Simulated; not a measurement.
# F6Li, PBEsol: a self-consistent calculation at fixed positions

Program: an electronic-structure code (development build), plane waves with its own PAW datasets. The system is an isolated atom, molecule or cluster in a periodic box.

## Input

Lengths are in Å, energies in eV and positions fractional. Keys for the starting density, mixing and convergence are left out.

```yaml
crystal:
  lattice:
    - [11.85751, 0.0, 0.0]
    - [0.0, 11.85751, 0.0]
    - [0.0, 0.0, 11.85751]
  atoms:
    - { symbol: F, position: [0.5, 0.5, 0.299410836] }
    - { symbol: Li, position: [0.5, 0.5, 0.5] }
    - { symbol: F, position: [0.388376675, 0.381748193, 0.5] }
    - { symbol: F, position: [0.611623325, 0.618251807, 0.5] }
    - { symbol: F, position: [0.388376675, 0.618251807, 0.5] }
    - { symbol: F, position: [0.611623325, 0.381748193, 0.5] }
    - { symbol: F, position: [0.5, 0.5, 0.700589164] }
kpoints:
  mp_grid: { grid: [1, 1, 1], shift: [0.0, 0.0, 0.0] }
magnetization:
  spin_polarized: false
scf:
  occupations: { method: gaussian, width: 0.025 }
  lower_state_search: "off"
hamiltonian:
  pseudopotentials: { kind: paw }
  xc: pbesol
total_charge: 1
basis:
  ecutwfc: 420
```

## Result

- Free energy: -4974.7089 eV per cell, -710.6727 eV per atom (its zero depends on the PAW datasets)
- Energy extrapolated to zero smearing: -4974.6799 eV per cell
- Valence electrons: 44
- k-points at the start of the run: 1
- Spin: not polarised

Electrons near each atom are the smooth valence density's integral over a sphere (radii in Å: F 0.96, Li 1.40). The spheres may overlap, only waves up to 11 Å⁻¹ are summed, and the values aren't ionic charges.

| Atom | Electrons |
|---|---|
| F 1 | 6.19 |
| Li 2 | 3.51 |
| F 3 | 6.24 |
| F 4 | 6.24 |
| F 5 | 6.24 |
| F 6 | 6.24 |
| F 7 | 6.19 |

Long-wave Fourier components of the smooth valence density, as its integral over the cell times exp(-iG·r), in electrons:

| h k l | d, Å | Re | Im |
|---|---|---|---|
| 0 0 1 | 11.857 | -33.8 | 0.00 |
| 0 1 0 | 11.857 | -36.0 | 0.00 |
| 1 0 0 | 11.857 | -36.8 | 0.00 |
| 0 1 1 | 8.384 | 26.1 | 0.00 |
| 0 1 -1 | 8.384 | 26.1 | 0.00 |
| 1 0 1 | 8.384 | 26.9 | 0.00 |
| 1 0 -1 | 8.384 | 26.9 | 0.00 |
| 1 1 0 | 8.384 | 30.7 | 0.00 |
| 1 -1 0 | 8.384 | 30.7 | 0.00 |
| 1 1 1 | 6.846 | -21.1 | 0.00 |
| 1 1 -1 | 6.846 | -21.1 | 0.00 |
| 1 -1 1 | 6.846 | -21.1 | 0.00 |
| 1 -1 -1 | 6.846 | -21.1 | 0.00 |
| 0 0 2 | 5.929 | 17.6 | 0.00 |

This state isn't known to be the ground state.
